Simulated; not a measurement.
# BiKO6Li6, r2SCAN: a self-consistent calculation at fixed positions

Program: an electronic-structure code (development build), plane waves with its own PAW datasets. The cell is strained, with displaced atoms. It was generated, and needn't be a real material.

## Input

Lengths are in Å, energies in eV and positions fractional. Keys for the starting density, mixing and convergence are left out.

```yaml
crystal:
  lattice:
    - [4.129378, 2.339458, 2.385262]
    - [-4.305955, 2.461516, 2.568906]
    - [0.017417, -4.842723, 2.518801]
  atoms:
    - { symbol: Bi, position: [0.000763, 0.99977, 0.999985] }
    - { symbol: K, position: [0.506495, 0.500839, 0.502809] }
    - { symbol: O, position: [0.27998, 0.909618, 0.271914] }
    - { symbol: O, position: [0.275093, 0.281174, 0.902769] }
    - { symbol: O, position: [0.900526, 0.263801, 0.275349] }
    - { symbol: O, position: [0.711964, 0.088139, 0.710634] }
    - { symbol: O, position: [0.082998, 0.720687, 0.725674] }
    - { symbol: O, position: [0.711027, 0.716872, 0.087389] }
    - { symbol: Li, position: [0.654549, 0.352192, 0.998371] }
    - { symbol: Li, position: [0.998147, 0.65378, 0.340294] }
    - { symbol: Li, position: [0.343418, 0.000395, 0.649707] }
    - { symbol: Li, position: [0.352154, 0.651993, 0.997176] }
    - { symbol: Li, position: [0.006898, 0.344951, 0.651398] }
    - { symbol: Li, position: [0.652263, 0.003391, 0.336066] }
kpoints:
  mp_grid: { grid: [4, 4, 4], shift: [0.5, 0.5, 0.5] }
magnetization:
  spin_polarized: false
scf:
  occupations: { method: methfessel_paxton, width: 0.0317 }
  lower_state_search: "off"
hamiltonian:
  pseudopotentials: { kind: paw }
  xc: r2scan
basis:
  ecutwfc: 500
```

## Result

- Free energy: -18605.7171 eV per cell, -1328.9798 eV per atom (its zero depends on the PAW datasets)
- Energy extrapolated to zero smearing: -18605.7171 eV per cell
- Valence electrons: 78
- k-points at the start of the run: 32
- Spin: not polarised

Electrons near each atom are the smooth valence density's integral over a sphere (radii in Å: Bi 1.40, K 1.40, O 0.95, Li 1.40). The spheres may overlap, only waves up to 11 Å⁻¹ are summed, and the values aren't ionic charges.

| Atom | Electrons |
|---|---|
| Bi 1 | 13.02 |
| K 2 | 7.85 |
| O 3 | 5.72 |
| O 4 | 5.72 |
| O 5 | 5.71 |
| O 6 | 5.69 |
| O 7 | 5.70 |
| O 8 | 5.72 |
| Li 9 | 3.68 |
| Li 10 | 3.49 |
| Li 11 | 3.76 |
| Li 12 | 3.89 |
| Li 13 | 3.70 |
| Li 14 | 3.99 |

Long-wave Fourier components of the smooth valence density, as the integral over the cell of the density times exp(-iG·r), in electrons:

| h k l | d, Å | Re | Im |
|---|---|---|---|
| 0 1 0 | 5.333 | 9.59 | 0.00 |
| 0 0 1 | 5.230 | 9.48 | 0.21 |
| 1 0 0 | 5.072 | 8.47 | 0.55 |
| 0 1 -1 | 4.243 | 5.78 | 1.45 |
| 1 -1 0 | 4.213 | 6.48 | -0.03 |
| 1 0 -1 | 4.136 | 5.67 | -0.77 |
| 0 1 1 | 3.374 | 11.3 | -0.14 |
| 1 1 0 | 3.302 | 11.8 | -0.32 |
| 1 -1 -1 | 3.296 | 14.3 | -0.35 |
| 1 0 1 | 3.290 | 12.0 | -0.39 |
| 1 -1 1 | 3.267 | 15.0 | 0.64 |
| 1 1 -1 | 3.242 | 14.9 | 0.59 |
| 0 2 0 | 2.667 | 0.27 | -0.93 |
| 1 -2 0 | 2.634 | -13.1 | 0.16 |

This state isn't known to be the ground state.
